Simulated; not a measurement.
# O7Mg2P2, r2SCAN: a self-consistent calculation at fixed positions

Program: an electronic-structure code (development build), plane waves with its own PAW datasets. The cell is disordered. It was generated, and needn't be a real material.

## Input

Lengths are in Å, energies in eV and positions fractional. Keys for the starting density, mixing and convergence are left out.

```yaml
crystal:
  lattice:
    - [5.296301, -0.456065, -0.510408]
    - [-0.729633, 5.061076, 0.461232]
    - [-0.068032, -0.927788, 4.757095]
  atoms:
    - { symbol: O, position: [0.854053, 0.943203, 0.337323] }
    - { symbol: O, position: [0.167049, 0.833947, 0.429449] }
    - { symbol: O, position: [0.189291, 0.464047, 0.345122] }
    - { symbol: O, position: [0.708842, 0.435628, 0.741654] }
    - { symbol: O, position: [0.094755, 0.206317, 0.60039] }
    - { symbol: Mg, position: [0.143436, 0.72029, 0.90595] }
    - { symbol: Mg, position: [0.496818, 0.181441, 0.280516] }
    - { symbol: P, position: [0.92094, 0.202022, 0.996256] }
    - { symbol: P, position: [0.541096, 0.749798, 0.572448] }
    - { symbol: O, position: [0.872339, 0.551865, 0.426597] }
    - { symbol: O, position: [0.542194, 0.578745, 0.031743] }
kpoints:
  mp_grid: { grid: [4, 4, 4], shift: [0.5, 0.0, 0.0] }
magnetization:
  spin_polarized: false
scf:
  occupations: { method: fermi_dirac, width: 0.1082 }
  lower_state_search: "off"
hamiltonian:
  pseudopotentials: { kind: paw }
  xc: r2scan
basis:
  ecutwfc: 500
```

## Result

- Free energy: -9326.2532 eV per cell, -847.8412 eV per atom (its zero depends on the PAW datasets)
- Energy extrapolated to zero smearing: -9326.1421 eV per cell
- Valence electrons: 72
- k-points at the start of the run: 32
- Spin: not polarised

Electrons near each atom are the smooth valence density's integral over a sphere (radii in Å: O 0.95, Mg 1.40, P 1.39). The spheres may overlap, only waves up to 11 Å⁻¹ are summed, and the values aren't ionic charges.

| Atom | Electrons |
|---|---|
| O 1 | 5.40 |
| O 2 | 5.46 |
| O 3 | 5.43 |
| O 4 | 5.42 |
| O 5 | 5.35 |
| Mg 6 | 8.67 |
| Mg 7 | 8.74 |
| P 8 | 4.16 |
| P 9 | 4.09 |
| O 10 | 5.41 |
| O 11 | 5.40 |

Long-wave Fourier components of the smooth valence density, as its integral over the cell times exp(-iG·r), in electrons:

| h k l | d, Å | Re | Im |
|---|---|---|---|
| 1 0 0 | 5.156 | 6.03 | -2.15 |
| 0 1 0 | 4.954 | -7.90 | 2.98 |
| 0 0 1 | 4.790 | -8.89 | -8.22 |
| 1 -1 0 | 4.110 | -2.98 | -7.40 |
| 1 0 -1 | 3.736 | -5.56 | -4.52 |
| 0 1 -1 | 3.678 | -0.37 | 9.51 |
| 1 0 1 | 3.319 | -6.64 | 4.74 |
| 0 1 1 | 3.248 | -7.42 | -1.00 |
| 1 1 0 | 3.202 | 6.38 | 3.81 |
| 1 -1 1 | 3.132 | -1.83 | 0.32 |
| 1 -1 -1 | 3.106 | -1.25 | 2.13 |
| 1 1 -1 | 2.873 | -4.37 | -5.50 |
| 2 0 0 | 2.578 | 1.85 | -11.6 |
| 2 -1 0 | 2.558 | 0.19 | 11.5 |

This state isn't known to be the ground state.
